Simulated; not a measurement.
# Mg2P2Zn, HSE06: a self-consistent calculation at fixed positions

Program: an electronic-structure code (development build), plane waves with its own PAW datasets. The cell is a known structure type with other elements put in, at an estimated volume. It was generated, and needn't be a real material.

## Input

Lengths are in Å, energies in eV and positions fractional. Keys for the starting density, mixing and convergence are left out.

```yaml
crystal:
  lattice:
    - [4.036099, 0.0, 0.0]
    - [-2.01805, 3.495366, 0.0]
    - [0.0, 0.0, 6.47115]
  atoms:
    - { symbol: Mg, position: [0.3333, 0.6667, 0.36944] }
    - { symbol: Mg, position: [0.6667, 0.3333, 0.63056] }
    - { symbol: P, position: [0.3333, 0.6667, 0.76793] }
    - { symbol: P, position: [0.6667, 0.3333, 0.23207] }
    - { symbol: Zn, position: [0.0, 0.0, 0.0] }
kpoints:
  mp_grid: { grid: [3, 3, 2], shift: [0, 0, 0] }
magnetization:
  spin_polarized: false
scf:
  occupations: { method: fermi_dirac }
hamiltonian:
  pseudopotentials: { kind: paw }
  xc: hse06
basis:
  ecutwfc: 420
```

## Result

The hybrid ran on the mesh above. Its free energy and density were then corrected to a 5×5×3 mesh, by adding the change that a PBE run showed between the two meshes.

- Free energy: -8681.2462 eV per cell, -1736.2492 eV per atom (its zero depends on the PAW datasets)
- Valence electrons: 42
- k-points at the start of the run: 8
- Spin: not polarised

Electrons near each atom are the smooth valence density's integral over a sphere (radii in Å: Mg 1.40, P 1.39, Zn 1.40). The spheres may overlap, only waves up to 11 Å⁻¹ are summed, and the values aren't ionic charges.

| Atom | Electrons |
|---|---|
| Mg 1 | 9.20 |
| Mg 2 | 9.20 |
| P 3 | 4.63 |
| P 4 | 4.63 |
| Zn 5 | 10.85 |

Long-wave Fourier components of the smooth valence density, as its integral over the cell times exp(-iG·r), in electrons:

| h k l | d, Å | Re | Im |
|---|---|---|---|
| 0 0 1 | 6.471 | -0.49 | 0.00 |
| 0 1 0 | 3.495 | -1.01 | 0.00 |
| 1 0 0 | 3.495 | -1.01 | 0.00 |
| 1 -1 0 | 3.495 | -1.02 | 0.00 |
| 0 0 2 | 3.236 | 3.41 | 0.00 |
| 0 1 1 | 3.075 | 18.9 | 0.00 |
| 0 1 -1 | 3.075 | 7.52 | 0.00 |
| 1 0 1 | 3.075 | 7.52 | 0.00 |
| 1 0 -1 | 3.075 | 18.9 | 0.00 |
| 1 -1 1 | 3.075 | 18.9 | 0.00 |
| 1 -1 -1 | 3.075 | 7.53 | 0.00 |
| 0 1 2 | 2.374 | -2.65 | 0.00 |
| 0 1 -2 | 2.374 | 19.7 | 0.00 |
| 1 0 2 | 2.374 | 19.7 | 0.00 |

This state isn't known to be the ground state.
